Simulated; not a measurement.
# BaCu6, a composed functional: a self-consistent calculation at fixed positions

Program: an electronic-structure code (development build), plane waves with its own PAW datasets. The cell is a known structure type with other elements put in, at an estimated volume. It was generated, and needn't be a real material.

## Input

Lengths are in Å, energies in eV and positions fractional. Keys for the starting density, mixing and convergence are left out.

```yaml
crystal:
  lattice:
    - [4.854496, 0.0, 0.0]
    - [0.0, 4.854496, 0.0]
    - [0.0, 0.0, 4.854496]
  atoms:
    - { symbol: Ba, position: [0.0, 0.0, 0.0] }
    - { symbol: Cu, position: [0.207, 0.5, 0.5] }
    - { symbol: Cu, position: [0.5, 0.207, 0.5] }
    - { symbol: Cu, position: [0.793, 0.5, 0.5] }
    - { symbol: Cu, position: [0.5, 0.793, 0.5] }
    - { symbol: Cu, position: [0.5, 0.5, 0.207] }
    - { symbol: Cu, position: [0.5, 0.5, 0.793] }
kpoints:
  mp_grid: { grid: [4, 4, 4], shift: [0.0, 0.0, 0.0] }
magnetization:
  spin_polarized: false
scf:
  occupations: { method: tetrahedron }
  lower_state_search: "off"
hamiltonian:
  pseudopotentials: { kind: paw }
  xc:
    exchange: { pbe: { weight: 1.0, kappa: 0.764, mu: 0.1506 } }
    correlation: { pbe: { weight: 1.0, beta: 0.0892 } }
basis:
  ecutwfc: 420
```

## Result

- Free energy: -45404.8476 eV per cell, -6486.4068 eV per atom (its zero depends on the PAW datasets)
- Valence electrons: 124
- k-points at the start of the run: 10
- Spin: not polarised

Electrons near each atom are the smooth valence density's integral over a sphere (radii in Å: Ba 1.40, Cu 1.40). The spheres may overlap, only waves up to 11 Å⁻¹ are summed, and the values aren't ionic charges.

| Atom | Electrons |
|---|---|
| Ba 1 | 7.24 |
| Cu 2 | 20.49 |
| Cu 3 | 20.49 |
| Cu 4 | 20.49 |
| Cu 5 | 20.49 |
| Cu 6 | 20.49 |
| Cu 7 | 20.49 |

Long-wave Fourier components of the smooth valence density, as its integral over the cell times exp(-iG·r), in electrons:

| h k l | d, Å | Re | Im |
|---|---|---|---|
| 0 0 1 | 4.854 | -52.6 | 0.00 |
| 0 1 0 | 4.854 | -52.6 | 0.00 |
| 1 0 0 | 4.854 | -52.6 | 0.00 |
| 0 1 1 | 3.433 | 18.6 | 0.00 |
| 0 1 -1 | 3.433 | 18.6 | 0.00 |
| 1 0 1 | 3.433 | 18.6 | 0.00 |
| 1 0 -1 | 3.433 | 18.6 | 0.00 |
| 1 1 0 | 3.433 | 18.6 | 0.00 |
| 1 -1 0 | 3.433 | 18.6 | 0.00 |
| 1 1 1 | 2.803 | 25.4 | 0.00 |
| 1 1 -1 | 2.803 | 25.4 | 0.00 |
| 1 -1 1 | 2.803 | 25.4 | 0.00 |
| 1 -1 -1 | 2.803 | 25.4 | 0.00 |
| 0 0 2 | 2.427 | 31.8 | 0.00 |

This state isn't known to be the ground state.
